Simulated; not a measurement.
# Si3Sr2Cu, PBE: a self-consistent calculation at fixed positions

Program: an electronic-structure code (development build), plane waves with its own PAW datasets. The cell is a known structure type with other elements put in, at an estimated volume. It was generated, and needn't be a real material.

## Input

Lengths are in Å, energies in eV and positions fractional. Keys for the starting density, mixing and convergence are left out.

```yaml
crystal:
  lattice:
    - [0.0, 0.0, 3.787006]
    - [0.0, -4.23314, 0.0]
    - [6.873244, 2.11657, -1.893503]
  atoms:
    - { symbol: Si, position: [0.0, 0.0, 0.0] }
    - { symbol: Sr, position: [0.3521, 0.8521, 0.7042] }
    - { symbol: Sr, position: [0.6479, 0.1479, 0.2958] }
    - { symbol: Cu, position: [0.0, 0.5, 0.0] }
    - { symbol: Si, position: [0.1547, 0.6547, 0.3094] }
    - { symbol: Si, position: [0.8453, 0.3453, 0.6906] }
kpoints:
  mp_grid: { grid: [5, 5, 3], shift: [0.5, 0.0, 0.0] }
magnetization:
  spin_polarized: false
scf:
  occupations: { method: gaussian, width: 0.0182 }
  lower_state_search: "off"
hamiltonian:
  pseudopotentials: { kind: paw }
  xc: pbe
basis:
  ecutwfc: 420
```

## Result

- Free energy: -15617.0690 eV per cell, -2602.8448 eV per atom (its zero depends on the PAW datasets)
- Energy extrapolated to zero smearing: -15617.0688 eV per cell
- Valence electrons: 51
- k-points at the start of the run: 38
- Spin: not polarised

Electrons near each atom are the smooth valence density's integral over a sphere (radii in Å: Si 1.40, Sr 1.40, Cu 1.40). The spheres may overlap, only waves up to 11 Å⁻¹ are summed, and the values aren't ionic charges.

| Atom | Electrons |
|---|---|
| Si 1 | 3.84 |
| Sr 2 | 8.43 |
| Sr 3 | 8.43 |
| Cu 4 | 19.44 |
| Si 5 | 3.55 |
| Si 6 | 3.55 |

Long-wave Fourier components of the smooth valence density, as its integral over the cell times exp(-iG·r), in electrons:

| h k l | d, Å | Re | Im |
|---|---|---|---|
| 0 0 1 | 6.873 | 14.0 | 0.00 |
| 0 1 0 | 4.046 | -8.94 | 0.00 |
| 0 1 -1 | 4.046 | -8.94 | 0.00 |
| 1 0 0 | 3.651 | 12.4 | 0.00 |
| 1 0 -1 | 3.651 | 12.4 | 0.00 |
| 0 0 2 | 3.437 | 5.66 | 0.00 |
| 0 1 1 | 3.109 | -20.3 | 0.00 |
| 0 1 -2 | 3.109 | -20.3 | 0.00 |
| 1 0 1 | 2.919 | 21.8 | 0.00 |
| 1 0 -2 | 2.919 | 21.8 | 0.00 |
| 1 1 -1 | 2.822 | -23.6 | 0.00 |
| 1 -1 0 | 2.822 | -23.6 | 0.00 |
| 1 1 0 | 2.611 | -10.2 | 0.00 |
| 1 1 -2 | 2.611 | -10.3 | 0.00 |

This state isn't known to be the ground state.
